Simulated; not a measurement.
# Cs4Cl4O12Au, PBE: a self-consistent calculation at fixed positions

Program: an electronic-structure code (development build), plane waves with its own PAW datasets. The cell is a crystal's, with a point defect. It was generated, and needn't be a real material.

## Input

Lengths are in Å, energies in eV and positions fractional. Keys for the starting density, mixing and convergence are left out.

```yaml
crystal:
  lattice:
    - [9.597424, 1.885134, 2.946734]
    - [-6.279358, 3.981933, 5.334291]
    - [0.090424, -3.789984, 2.643332]
  atoms:
    - { symbol: Cs, position: [0.999768, 0.994962, 0.996123] }
    - { symbol: Cs, position: [0.997137, 0.503207, 0.012237] }
    - { symbol: Cs, position: [0.501164, 0.750355, 0.00584] }
    - { symbol: Cs, position: [0.50061, 0.254096, 0.003245] }
    - { symbol: Cl, position: [0.234347, 0.345495, 0.473675] }
    - { symbol: Cl, position: [0.230742, 0.848962, 0.462449] }
    - { symbol: Cl, position: [0.729465, 0.096301, 0.456889] }
    - { symbol: Cl, position: [0.732778, 0.600521, 0.450783] }
    - { symbol: O, position: [0.258249, 0.701378, 0.510901] }
    - { symbol: O, position: [0.262781, 0.207106, 0.519421] }
    - { symbol: O, position: [0.750786, 0.953079, 0.51265] }
    - { symbol: O, position: [0.768014, 0.457399, 0.523982] }
    - { symbol: O, position: [0.25754, 0.389593, 0.145994] }
    - { symbol: O, position: [0.26887, 0.893078, 0.163661] }
    - { symbol: O, position: [0.755742, 0.145024, 0.167892] }
    - { symbol: O, position: [0.763873, 0.63936, 0.151312] }
    - { symbol: O, position: [0.079775, 0.29424, 0.534158] }
    - { symbol: O, position: [0.07537, 0.800327, 0.517015] }
    - { symbol: O, position: [0.576269, 0.050645, 0.503864] }
    - { symbol: O, position: [0.573712, 0.545346, 0.532169] }
    - { symbol: Au, position: [0.404606, 0.995295, 0.542443] }
kpoints:
  mp_grid: { grid: [2, 2, 4], shift: [0.0, 0.0, 0.5] }
magnetization:
  spin_polarized: false
scf:
  occupations: { method: fermi_dirac }
  lower_state_search: "off"
hamiltonian:
  pseudopotentials: { kind: paw }
  xc: pbe
basis:
  ecutwfc: 420
```

## Result

- Free energy: -46929.3735 eV per cell, -2234.7321 eV per atom (its zero depends on the PAW datasets)
- Energy extrapolated to zero smearing: -46929.2777 eV per cell
- Valence electrons: 155
- k-points at the start of the run: 8
- Spin: not polarised

Electrons near each atom are the smooth valence density's integral over a sphere (radii in Å: Cs 1.40, Cl 1.28, O 0.95, Au 1.40). The spheres may overlap, only waves up to 11 Å⁻¹ are summed, and the values aren't ionic charges.

| Atom | Electrons |
|---|---|
| Cs 1 | 6.70 |
| Cs 2 | 6.70 |
| Cs 3 | 6.71 |
| Cs 4 | 6.74 |
| Cl 5 | 9.07 |
| Cl 6 | 10.59 |
| Cl 7 | 9.85 |
| Cl 8 | 8.91 |
| O 9 | 5.87 |
| O 10 | 5.99 |
| O 11 | 5.96 |
| O 12 | 5.80 |
| O 13 | 5.76 |
| O 14 | 6.01 |
| O 15 | 6.03 |
| O 16 | 5.96 |
| O 17 | 5.90 |
| O 18 | 5.89 |
| O 19 | 6.46 |
| O 20 | 5.80 |
| Au 21 | 19.80 |

Long-wave Fourier components of the smooth valence density, as its integral over the cell times exp(-iG·r), in electrons:

| h k l | d, Å | Re | Im |
|---|---|---|---|
| 1 0 0 | 9.377 | -15.3 | -10.1 |
| 0 1 0 | 8.399 | 17.4 | 0.57 |
| 1 -1 0 | 8.031 | -15.0 | -10.3 |
| 1 1 0 | 5.301 | -14.0 | -9.03 |
| 2 -1 0 | 5.027 | 6.59 | 12.5 |
| 2 0 0 | 4.689 | -21.7 | -1.58 |
| 0 0 1 | 4.618 | -42.5 | -13.7 |
| 1 -2 0 | 4.565 | -39.9 | 8.30 |
| 0 2 0 | 4.199 | 14.3 | 1.12 |
| 1 0 1 | 4.174 | 14.7 | 5.67 |
| 1 0 -1 | 4.112 | 8.36 | 10.5 |
| 0 1 -1 | 4.092 | -15.6 | -2.82 |
| 1 -1 1 | 4.077 | 13.9 | 6.48 |
| 2 -2 0 | 4.016 | 6.64 | 13.1 |

This state isn't known to be the ground state.
